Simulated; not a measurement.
# Hg2O2, a composed functional: a self-consistent calculation at fixed positions

Program: an electronic-structure code (development build), plane waves with its own PAW datasets. The cell is a known structure type with other elements put in, then strained and with its atoms displaced. It was generated, and needn't be a real material.

## Input

Lengths are in Å, energies in eV and positions fractional. Keys for the starting density, mixing and convergence are left out.

```yaml
crystal:
  lattice:
    - [2.942419, 1.745289, -0.014097]
    - [2.876769, -1.632456, -0.082426]
    - [0.222304, -0.113825, -5.928209]
  atoms:
    - { symbol: Hg, position: [0.984962, 0.051197, 0.989516] }
    - { symbol: Hg, position: [0.533519, 0.474946, 0.515233] }
    - { symbol: O, position: [0.316436, 0.351037, 0.190813] }
    - { symbol: O, position: [0.647382, 0.650598, 0.804372] }
kpoints:
  mp_grid: { grid: [6, 6, 3], shift: [0.5, 0.5, 0.5] }
magnetization:
  spin_polarized: false
scf:
  occupations: { method: fermi_dirac }
  lower_state_search: "off"
hamiltonian:
  pseudopotentials: { kind: paw }
  xc: { exchange: r2scan, correlation: pbesol }
basis:
  ecutwfc: 500
```

## Result

- Free energy: -28819.2466 eV per cell, -7204.8116 eV per atom (its zero depends on the PAW datasets)
- Energy extrapolated to zero smearing: -28819.2431 eV per cell
- Valence electrons: 52
- k-points at the start of the run: 54
- Spin: not polarised

Electrons near each atom are the smooth valence density's integral over a sphere (radii in Å: Hg 1.40, O 0.95). The spheres may overlap, only waves up to 11 Å⁻¹ are summed, and the values aren't ionic charges.

| Atom | Electrons |
|---|---|
| Hg 1 | 18.78 |
| Hg 2 | 18.68 |
| O 3 | 5.60 |
| O 4 | 5.76 |

Long-wave Fourier components of the smooth valence density, as its integral over the cell times exp(-iG·r), in electrons:

| h k l | d, Å | Re | Im |
|---|---|---|---|
| 0 0 1 | 5.920 | 4.03 | 2.82 |
| 1 0 0 | 2.970 | -4.20 | 3.25 |
| 0 0 2 | 2.960 | 17.6 | -0.91 |
| 1 1 0 | 2.904 | 20.5 | -3.74 |
| 0 1 0 | 2.867 | -5.47 | -5.65 |
| 1 1 1 | 2.666 | 5.89 | 0.61 |
| 1 0 -1 | 2.663 | 27.5 | -0.44 |
| 1 0 1 | 2.647 | 13.7 | -2.60 |
| 0 1 1 | 2.646 | 14.1 | -2.19 |
| 1 1 -1 | 2.552 | -8.17 | -4.31 |
| 0 1 -1 | 2.520 | 24.5 | -1.48 |
| 1 1 2 | 2.133 | 23.0 | -2.11 |
| 0 1 2 | 2.126 | -0.74 | -1.37 |
| 1 0 -2 | 2.105 | 6.03 | 0.30 |

This state isn't known to be the ground state.
